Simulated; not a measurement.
# TiRb2Cl5, a composed functional: a self-consistent calculation at fixed positions

Program: an electronic-structure code (development build), plane waves with its own PAW datasets. The cell is a crystal's, with a point defect. It was generated, and needn't be a real material.

## Input

Lengths are in Å, energies in eV and positions fractional. Keys for the starting density, mixing and convergence are left out.

```yaml
crystal:
  lattice:
    - [0.055033, 4.980372, 4.997148]
    - [4.971726, 0.072813, 4.979367]
    - [5.009329, 5.000195, 0.03521]
  atoms:
    - { symbol: Ti, position: [0.00309, 0.00247, 0.994687] }
    - { symbol: Rb, position: [0.252808, 0.236631, 0.237735] }
    - { symbol: Rb, position: [0.745203, 0.760365, 0.753503] }
    - { symbol: Cl, position: [0.767218, 0.232062, 0.223384] }
    - { symbol: Cl, position: [0.211678, 0.756653, 0.771362] }
    - { symbol: Cl, position: [0.767181, 0.233188, 0.759405] }
    - { symbol: Cl, position: [0.260641, 0.213938, 0.79445] }
    - { symbol: Cl, position: [0.781393, 0.780884, 0.204805] }
kpoints:
  mp_grid: { grid: [3, 3, 3], shift: [0.0, 0.5, 0.0] }
magnetization:
  spin_polarized: false
scf:
  occupations: { method: fermi_dirac }
  lower_state_search: "off"
hamiltonian:
  pseudopotentials: { kind: paw }
  xc: { exchange: r2scan, correlation: pbe }
basis:
  ecutwfc: 500
```

## Result

- Free energy: -14493.2424 eV per cell, -1811.6553 eV per atom (its zero depends on the PAW datasets)
- Energy extrapolated to zero smearing: -14493.1240 eV per cell
- Valence electrons: 65
- k-points at the start of the run: 14
- Spin: not polarised

Electrons near each atom are the smooth valence density's integral over a sphere (radii in Å: Ti 1.40, Rb 1.40, Cl 1.28). The spheres may overlap, only waves up to 11 Å⁻¹ are summed, and the values aren't ionic charges.

| Atom | Electrons |
|---|---|
| Ti 1 | 11.19 |
| Rb 2 | 7.46 |
| Rb 3 | 7.46 |
| Cl 4 | 6.32 |
| Cl 5 | 6.31 |
| Cl 6 | 6.29 |
| Cl 7 | 6.30 |
| Cl 8 | 6.36 |

Long-wave Fourier components of the smooth valence density, as its integral over the cell times exp(-iG·r), in electrons:

| h k l | d, Å | Re | Im |
|---|---|---|---|
| 1 1 1 | 5.793 | 9.55 | 6.12 |
| 0 0 1 | 5.739 | 16.1 | 6.50 |
| 1 0 0 | 5.708 | 13.1 | 5.86 |
| 0 1 0 | 5.681 | 15.0 | -6.10 |
| 1 1 0 | 4.970 | 2.54 | 1.78 |
| 0 1 1 | 4.962 | 2.44 | -0.42 |
| 1 0 1 | 4.953 | 13.2 | 0.18 |
| 1 1 2 | 3.539 | 13.5 | -0.49 |
| 2 1 1 | 3.527 | 13.9 | 4.87 |
| 1 2 1 | 3.518 | 5.22 | 0.07 |
| 1 0 -1 | 3.506 | 6.02 | -0.17 |
| 0 1 -1 | 3.490 | 14.8 | -1.33 |
| 1 -1 0 | 3.473 | 13.8 | -0.55 |
| 1 2 2 | 3.013 | 6.60 | 3.54 |

This state isn't known to be the ground state.
